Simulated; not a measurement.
# C2N2Br2H10, a composed functional: a self-consistent calculation at fixed positions

Program: an electronic-structure code (development build), plane waves with its own PAW datasets. The cell comes from a database entry, at a slightly scaled volume.

## Input

Lengths are in Å, energies in eV and positions fractional. Keys for the starting density, mixing and convergence are left out.

```yaml
crystal:
  lattice:
    - [0.0, 4.773505, 0.0]
    - [7.593802, -2.386753, 0.0]
    - [0.948022, 0.0, -4.734483]
  atoms:
    - { symbol: C, position: [0.47174, 0.94348, 0.6484] }
    - { symbol: C, position: [0.52826, 0.05652, 0.3516] }
    - { symbol: "N", position: [0.3742, 0.7484, 0.6342] }
    - { symbol: "N", position: [0.6258, 0.2516, 0.3658] }
    - { symbol: Br, position: [0.1511, 0.3022, 0.82838] }
    - { symbol: Br, position: [0.8489, 0.6978, 0.17162] }
    - { symbol: H, position: [0.6475, 0.963, 0.754] }
    - { symbol: H, position: [0.6845, 0.037, 0.246] }
    - { symbol: H, position: [0.3525, 0.037, 0.246] }
    - { symbol: H, position: [0.3155, 0.963, 0.754] }
    - { symbol: H, position: [0.336921, 0.673841, 0.835164] }
    - { symbol: H, position: [0.663079, 0.326159, 0.164836] }
    - { symbol: H, position: [0.526694, 0.712969, 0.5286] }
    - { symbol: H, position: [0.813726, 0.287031, 0.4714] }
    - { symbol: H, position: [0.473306, 0.287031, 0.4714] }
    - { symbol: H, position: [0.186274, 0.712969, 0.5286] }
kpoints:
  mp_grid: { grid: [4, 3, 4], shift: [0.5, 0.0, 0.5] }
magnetization:
  spin_polarized: false
scf:
  occupations: { method: gaussian, width: 0.0383 }
  lower_state_search: "off"
hamiltonian:
  pseudopotentials: { kind: paw }
  xc: { exchange: { rpbe: 0.86, rpw86: 0.14 }, correlation: lda }
basis:
  ecutwfc: 420
```

## Result

- Free energy: -7136.9372 eV per cell, -446.0586 eV per atom (its zero depends on the PAW datasets)
- Energy extrapolated to zero smearing: -7136.9372 eV per cell
- Valence electrons: 42
- k-points at the start of the run: 24
- Spin: not polarised

Electrons near each atom are the smooth valence density's integral over a sphere (radii in Å: C 1.06, N 1.02, Br 1.40, H 0.66). The spheres may overlap, only waves up to 11 Å⁻¹ are summed, and the values aren't ionic charges.

| Atom | Electrons |
|---|---|
| C 1 | 4.98 |
| C 2 | 4.98 |
| N 3 | 5.68 |
| N 4 | 5.68 |
| Br 5 | 6.14 |
| Br 6 | 6.14 |
| H 7 | 1.07 |
| H 8 | 1.07 |
| H 9 | 1.07 |
| H 10 | 1.07 |
| H 11 | 0.94 |
| H 12 | 0.94 |
| H 13 | 0.95 |
| H 14 | 0.95 |
| H 15 | 0.95 |
| H 16 | 0.95 |

Long-wave Fourier components of the smooth valence density, as its integral over the cell times exp(-iG·r), in electrons:

| h k l | d, Å | Re | Im |
|---|---|---|---|
| 0 1 0 | 7.446 | 4.61 | 0.00 |
| 0 0 1 | 4.734 | -6.66 | 0.00 |
| 1 0 0 | 4.546 | -9.49 | 0.00 |
| 1 -1 0 | 4.546 | -9.49 | 0.00 |
| 0 1 1 | 4.406 | -6.58 | 0.00 |
| 0 2 0 | 3.723 | -10.2 | 0.00 |
| 0 1 -1 | 3.681 | -1.19 | 0.00 |
| 1 1 0 | 3.441 | -5.40 | 0.00 |
| 1 -2 0 | 3.441 | -5.40 | 0.00 |
| 1 0 1 | 3.382 | 19.9 | 0.00 |
| 1 -1 -1 | 3.382 | 19.9 | 0.00 |
| 0 2 1 | 3.253 | -4.63 | 0.00 |
| 1 0 -1 | 3.185 | -1.94 | 0.00 |
| 1 -1 1 | 3.185 | -1.94 | 0.00 |

This state isn't known to be the ground state.
